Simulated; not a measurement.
# F3KMn, r2SCAN: a self-consistent calculation at fixed positions

Program: an electronic-structure code (development build), plane waves with its own PAW datasets. The cell is strained, with displaced atoms. It was generated, and needn't be a real material.

## Input

Lengths are in Å, energies in eV and positions fractional. Keys for the starting density, mixing and convergence are left out.

```yaml
crystal:
  lattice:
    - [4.241344, -0.038713, -0.008957]
    - [-0.038713, 4.24202, 0.005071]
    - [-0.008957, 0.005071, 4.226177]
  atoms:
    - { symbol: F, position: [0.479771, 0.996842, 0.970341] }
    - { symbol: F, position: [0.011237, 0.498111, 0.996634] }
    - { symbol: F, position: [0.974088, 0.019555, 0.497305] }
    - { symbol: K, position: [0.492813, 0.452617, 0.526055] }
    - { symbol: Mn, position: [0.988972, 0.016367, 0.98223] }
kpoints:
  mp_grid: { grid: [4, 4, 4], shift: [0.5, 0.5, 0.0] }
magnetization:
  spin_polarized: false
scf:
  occupations: { method: fermi_dirac }
  lower_state_search: "off"
hamiltonian:
  pseudopotentials: { kind: paw }
  xc: r2scan
basis:
  ecutwfc: 500
```

## Result

- Free energy: -7878.0777 eV per cell, -1575.6155 eV per atom (its zero depends on the PAW datasets)
- Energy extrapolated to zero smearing: -7877.9747 eV per cell
- Valence electrons: 45
- k-points at the start of the run: 32
- Spin: not polarised

Electrons near each atom are the smooth valence density's integral over a sphere (radii in Å: F 0.96, K 1.40, Mn 1.40). The spheres may overlap, only waves up to 11 Å⁻¹ are summed, and the values aren't ionic charges.

| Atom | Electrons |
|---|---|
| F 1 | 6.71 |
| F 2 | 6.71 |
| F 3 | 6.72 |
| K 4 | 7.81 |
| Mn 5 | 14.21 |

Long-wave Fourier components of the smooth valence density, as its integral over the cell times exp(-iG·r), in electrons:

| h k l | d, Å | Re | Im |
|---|---|---|---|
| 0 1 0 | 4.242 | 12.1 | -3.86 |
| 1 0 0 | 4.241 | 11.8 | 0.32 |
| 0 0 1 | 4.226 | 11.8 | 3.60 |
| 1 -1 0 | 3.027 | 9.41 | 1.95 |
| 1 0 -1 | 3.000 | 9.76 | -0.38 |
| 0 1 1 | 2.997 | 9.71 | 2.30 |
| 0 1 -1 | 2.990 | 9.02 | -0.06 |
| 1 0 1 | 2.987 | 9.96 | -1.70 |
| 1 1 0 | 2.972 | 9.53 | 1.06 |
| 1 -1 -1 | 2.466 | -9.33 | 0.51 |
| 1 -1 1 | 2.455 | -9.09 | 1.66 |
| 1 1 -1 | 2.433 | -8.99 | -2.82 |
| 1 1 1 | 2.429 | -9.08 | -1.68 |
| 0 2 0 | 2.121 | 23.1 | -0.57 |

This state isn't known to be the ground state.
